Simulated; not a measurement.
# Tm2Rh4B4Ce2, PBE: a self-consistent calculation at fixed positions

Program: an electronic-structure code (development build), plane waves with its own PAW datasets. The cell is disordered. It was generated, and needn't be a real material.

## Input

Lengths are in Å, energies in eV and positions fractional. Keys for the starting density, mixing and convergence are left out.

```yaml
crystal:
  lattice:
    - [7.029679, -0.44596, -1.292743]
    - [-1.372865, 4.898963, -0.011071]
    - [1.384995, 0.078101, 5.818669]
  atoms:
    - { symbol: Tm, position: [0.969562, 0.569971, 0.395608] }
    - { symbol: Tm, position: [0.790095, 0.976652, 0.196928] }
    - { symbol: Rh, position: [0.34322, 0.976487, 0.391429] }
    - { symbol: Rh, position: [0.418859, 0.564734, 0.207312] }
    - { symbol: Rh, position: [0.814796, 0.059641, 0.736721] }
    - { symbol: Rh, position: [0.786974, 0.469696, 0.974371] }
    - { symbol: B, position: [0.570204, 0.840454, 0.52624] }
    - { symbol: B, position: [0.485223, 0.08183, 0.71355] }
    - { symbol: B, position: [0.562641, 0.752133, 0.897863] }
    - { symbol: B, position: [0.063733, 0.335791, 0.012002] }
    - { symbol: Ce, position: [0.29099, 0.427681, 0.661973] }
    - { symbol: Ce, position: [0.169533, 0.890312, 0.963064] }
kpoints:
  mp_grid: { grid: [3, 4, 3], shift: [0.5, 0.0, 0.0] }
magnetization:
  spin_polarized: false
scf:
  occupations: { method: fermi_dirac }
  lower_state_search: "off"
hamiltonian:
  pseudopotentials: { kind: paw }
  xc: pbe
basis:
  ecutwfc: 420
```

## Result

- Free energy: -65208.0754 eV per cell, -5434.0063 eV per atom (its zero depends on the PAW datasets)
- Energy extrapolated to zero smearing: -65207.5891 eV per cell
- Valence electrons: 150
- k-points at the start of the run: 19
- Spin: not polarised

Electrons near each atom are the smooth valence density's integral over a sphere (radii in Å: Tm 1.40, Rh 1.40, B 1.15, Ce 1.40). The spheres may overlap, only waves up to 11 Å⁻¹ are summed, and the values aren't ionic charges.

| Atom | Electrons |
|---|---|
| Tm 1 | 21.01 |
| Tm 2 | 21.23 |
| Rh 3 | 16.45 |
| Rh 4 | 16.27 |
| Rh 5 | 16.40 |
| Rh 6 | 16.25 |
| B 7 | 2.94 |
| B 8 | 2.72 |
| B 9 | 2.72 |
| B 10 | 2.71 |
| Ce 11 | 9.63 |
| Ce 12 | 9.57 |

Long-wave Fourier components of the smooth valence density, as its integral over the cell times exp(-iG·r), in electrons:

| h k l | d, Å | Re | Im |
|---|---|---|---|
| 1 0 0 | 6.770 | 10.8 | 16.0 |
| 0 0 1 | 5.970 | 2.06 | -24.4 |
| 0 1 0 | 4.809 | 2.88 | 13.5 |
| 1 -1 0 | 4.702 | -11.9 | 11.7 |
| 1 0 1 | 4.560 | -1.76 | 20.8 |
| 1 0 -1 | 4.400 | 1.07 | 16.7 |
| 0 1 -1 | 3.816 | -21.0 | -7.57 |
| 1 -1 1 | 3.810 | 13.9 | 6.20 |
| 0 1 1 | 3.678 | 16.6 | 0.89 |
| 1 -1 -1 | 3.587 | 14.8 | 2.54 |
| 1 1 0 | 3.432 | -0.79 | 8.78 |
| 2 0 0 | 3.385 | -18.9 | 43.8 |
| 2 -1 0 | 3.317 | -32.5 | -10.6 |
| 2 0 1 | 2.991 | -3.38 | -18.4 |

This state isn't known to be the ground state.
